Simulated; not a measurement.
# ScCo2Si2, a composed functional: a self-consistent calculation at fixed positions

Program: an electronic-structure code (development build), plane waves with its own PAW datasets. The cell is a known structure type with other elements put in, at an estimated volume. It was generated, and needn't be a real material.

## Input

Lengths are in Å, energies in eV and positions fractional. Keys for the starting density, mixing and convergence are left out.

```yaml
crystal:
  lattice:
    - [0.0, 3.776204, 0.0]
    - [3.776204, 0.0, 0.0]
    - [1.888102, 1.888102, -4.821765]
  atoms:
    - { symbol: Sc, position: [0.0, 0.0, 0.0] }
    - { symbol: Co, position: [0.75, 0.25, 0.5] }
    - { symbol: Co, position: [0.25, 0.75, 0.5] }
    - { symbol: Si, position: [0.375, 0.375, 0.25] }
    - { symbol: Si, position: [0.625, 0.625, 0.75] }
kpoints:
  mp_grid: { grid: [3, 3, 2], shift: [0, 0, 0] }
magnetization:
  spin_polarized: false
scf:
  occupations: { method: gaussian, width: 0.0691 }
hamiltonian:
  pseudopotentials: { kind: paw }
  xc:
    exchange: pbe
    correlation: pbe
    exx: { coeff: 0.312, omega: 0.139 }
basis:
  ecutwfc: 420
```

## Result

The hybrid ran on the mesh above. Its free energy and density were then corrected to a 5×5×4 mesh, by adding the change that a PBE run showed between the two meshes.

- Free energy: -13659.1924 eV per cell, -2731.8385 eV per atom (its zero depends on the PAW datasets)
- Valence electrons: 53
- k-points at the start of the run: 8
- Spin: not polarised

Electrons near each atom are the smooth valence density's integral over a sphere (radii in Å: Sc 1.40, Co 1.39, Si 1.40). The spheres may overlap, only waves up to 11 Å⁻¹ are summed, and the values aren't ionic charges.

| Atom | Electrons |
|---|---|
| Sc 1 | 9.46 |
| Co 2 | 17.37 |
| Co 3 | 17.37 |
| Si 4 | 3.99 |
| Si 5 | 3.99 |

Long-wave Fourier components of the smooth valence density, as its integral over the cell times exp(-iG·r), in electrons:

| h k l | d, Å | Re | Im |
|---|---|---|---|
| 0 0 1 | 4.822 | -21.6 | 0.00 |
| 0 1 0 | 3.516 | 4.83 | 0.00 |
| 0 1 1 | 3.516 | 4.83 | 0.00 |
| 1 0 0 | 3.516 | 4.83 | 0.00 |
| 1 0 1 | 3.516 | 4.83 | 0.00 |
| 1 1 1 | 2.670 | -16.8 | 0.00 |
| 1 -1 0 | 2.670 | -16.8 | 0.00 |
| 0 1 2 | 2.448 | 5.79 | 0.00 |
| 0 1 -1 | 2.448 | 5.79 | 0.00 |
| 1 0 2 | 2.448 | 5.79 | 0.00 |
| 1 0 -1 | 2.448 | 5.79 | 0.00 |
| 0 0 2 | 2.411 | 26.1 | 0.00 |
| 1 1 0 | 2.336 | 26.5 | 0.00 |
| 1 1 2 | 2.336 | 26.5 | 0.00 |

This state isn't known to be the ground state.
